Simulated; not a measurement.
# I2O2Cl2FeSc3C4, r2SCAN: a self-consistent calculation at fixed positions

Program: an electronic-structure code (development build), plane waves with its own PAW datasets. The cell is a stack of two films. It was generated, and needn't be a real material.

## Input

Lengths are in Å, energies in eV and positions fractional. Keys for the starting density, mixing and convergence are left out.

```yaml
crystal:
  lattice:
    - [3.474346, 0.002959, -0.000243]
    - [-0.003626, -4.267262, -0.001343]
    - [-0.00103, 0.00464, 14.74135]
  atoms:
    - { symbol: I, position: [0.904836, 0.041967, 0.487837] }
    - { symbol: I, position: [0.409964, 0.536162, 0.348216] }
    - { symbol: O, position: [0.374165, 0.042174, 0.405328] }
    - { symbol: O, position: [0.900058, 0.555289, 0.430632] }
    - { symbol: Cl, position: [0.380003, 0.068541, 0.059553] }
    - { symbol: Cl, position: [0.950518, 0.544858, 0.231695] }
    - { symbol: Fe, position: [0.552896, 0.958654, 0.595721] }
    - { symbol: Sc, position: [0.09148, 0.479643, 0.594956] }
    - { symbol: Sc, position: [0.071173, 0.99612, 0.762216] }
    - { symbol: Sc, position: [0.538535, 0.491815, 0.869223] }
    - { symbol: C, position: [0.033309, 0.80647, 0.921053] }
    - { symbol: C, position: [0.030697, 0.111569, 0.920738] }
    - { symbol: C, position: [0.552335, 0.646977, 0.699296] }
    - { symbol: C, position: [0.588871, 0.30916, 0.711159] }
kpoints:
  mp_grid: { grid: [5, 4, 2], shift: [0.5, 0.5, 0.0] }
magnetization:
  spin_polarized: false
scf:
  occupations: { method: fermi_dirac }
  lower_state_search: "off"
hamiltonian:
  pseudopotentials: { kind: paw }
  xc: r2scan
basis:
  ecutwfc: 500
```

## Result

- Free energy: -30262.1440 eV per cell, -2161.5817 eV per atom (its zero depends on the PAW datasets)
- Energy extrapolated to zero smearing: -30262.0311 eV per cell
- Valence electrons: 125
- k-points at the start of the run: 20
- Spin: not polarised

Electrons near each atom are the smooth valence density's integral over a sphere (radii in Å: I 1.40, O 0.95, Cl 1.28, Fe 1.40, Sc 1.40, C 1.06). The spheres may overlap, only waves up to 11 Å⁻¹ are summed, and the values aren't ionic charges.

| Atom | Electrons |
|---|---|
| I 1 | 15.87 |
| I 2 | 15.21 |
| O 3 | 5.74 |
| O 4 | 5.77 |
| Cl 5 | 6.08 |
| Cl 6 | 6.28 |
| Fe 7 | 16.73 |
| Sc 8 | 9.90 |
| Sc 9 | 9.75 |
| Sc 10 | 9.54 |
| C 11 | 4.19 |
| C 12 | 4.09 |
| C 13 | 4.07 |
| C 14 | 4.05 |

Long-wave Fourier components of the smooth valence density, as the integral over the cell of the density times exp(-iG·r), in electrons:

| h k l | d, Å | Re | Im |
|---|---|---|---|
| 0 0 1 | 14.741 | -38.1 | 14.8 |
| 0 0 2 | 7.371 | 10.9 | 10.7 |
| 0 0 3 | 4.914 | 1.91 | 4.03 |
| 0 1 0 | 4.267 | 5.61 | 1.91 |
| 0 1 -1 | 4.100 | -7.60 | -17.0 |
| 0 1 1 | 4.098 | -5.05 | 12.8 |
| 0 1 -2 | 3.694 | 20.8 | 12.6 |
| 0 1 2 | 3.692 | 18.4 | -20.8 |
| 0 0 4 | 3.685 | -13.0 | -5.12 |
| 1 0 0 | 3.474 | -4.59 | -1.72 |
| 1 0 -1 | 3.382 | 4.76 | -6.11 |
| 1 0 1 | 3.382 | -5.09 | -5.44 |
| 0 1 -3 | 3.223 | -6.58 | 12.1 |
| 0 1 3 | 3.221 | -17.1 | -3.65 |

This state isn't known to be the ground state. Spin polarisation was switched off, and a magnetic state may lie much lower.
